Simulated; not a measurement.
# Sc3Ag3Sn3, PBE0: a self-consistent calculation at fixed positions

Program: an electronic-structure code (development build), plane waves with its own PAW datasets. The cell is strained, with displaced atoms. It was generated, and needn't be a real material.

## Input

Lengths are in Å, energies in eV and positions fractional. Keys for the starting density, mixing and convergence are left out.

```yaml
crystal:
  lattice:
    - [3.541718, 6.12072, -0.002702]
    - [-3.517348, 6.10665, -0.00121]
    - [-0.000914, -0.001384, 4.331157]
  atoms:
    - { symbol: Sc, position: [0.563191, 0.440496, 0.492468] }
    - { symbol: Sc, position: [0.443419, 0.995907, 0.48184] }
    - { symbol: Sc, position: [0.991401, 0.553965, 0.509334] }
    - { symbol: Ag, position: [0.245034, 0.761017, 0.009996] }
    - { symbol: Ag, position: [0.750764, 0.992416, 0.017002] }
    - { symbol: Ag, position: [0.993742, 0.245136, 0.014923] }
    - { symbol: Sn, position: [0.664302, 0.678492, 0.997729] }
    - { symbol: Sn, position: [0.348906, 0.326258, 0.019396] }
    - { symbol: Sn, position: [0.017688, 0.989692, 0.485944] }
kpoints:
  mp_grid: { grid: [2, 2, 3], shift: [0, 0, 0] }
magnetization:
  spin_polarized: false
scf:
  occupations: { method: methfessel_paxton, width: 0.0178 }
hamiltonian:
  pseudopotentials: { kind: paw }
  xc: pbe0
basis:
  ecutwfc: 420
```

## Result

The hybrid ran on the mesh above. Its free energy and density were then corrected to a 3×3×4 mesh, by adding the change that a PBE run showed between the two meshes.

- Free energy: -47275.1630 eV per cell, -5252.7959 eV per atom (its zero depends on the PAW datasets)
- Valence electrons: 132
- k-points at the start of the run: 8
- Spin: not polarised

Electrons near each atom are the smooth valence density's integral over a sphere (radii in Å: Sc 1.40, Ag 1.40, Sn 1.40). The spheres may overlap, only waves up to 11 Å⁻¹ are summed, and the values aren't ionic charges.

| Atom | Electrons |
|---|---|
| Sc 1 | 9.34 |
| Sc 2 | 9.41 |
| Sc 3 | 9.34 |
| Ag 4 | 18.27 |
| Ag 5 | 18.29 |
| Ag 6 | 18.23 |
| Sn 7 | 12.58 |
| Sn 8 | 12.52 |
| Sn 9 | 12.43 |

Long-wave Fourier components of the smooth valence density, as the integral over the cell of the density times exp(-iG·r), in electrons:

| h k l | d, Å | Re | Im |
|---|---|---|---|
| 1 0 0 | 6.124 | 8.40 | 0.75 |
| 1 1 0 | 6.114 | 9.14 | -1.57 |
| 0 1 0 | 6.103 | 11.8 | 1.66 |
| 0 0 1 | 4.331 | 32.7 | -6.98 |
| 1 0 -1 | 3.537 | 1.82 | 1.39 |
| 2 1 0 | 3.536 | 7.10 | -22.6 |
| 1 1 -1 | 3.535 | 1.26 | 2.43 |
| 1 0 1 | 3.535 | 0.54 | 1.27 |
| 1 1 1 | 3.533 | 2.89 | -0.10 |
| 0 1 1 | 3.532 | 2.30 | -2.55 |
| 0 1 -1 | 3.532 | 5.67 | 3.14 |
| 1 -1 0 | 3.530 | 6.22 | 14.6 |
| 1 2 0 | 3.524 | 6.76 | 16.0 |
| 2 0 0 | 3.062 | 4.05 | -0.64 |

This state isn't known to be the ground state.
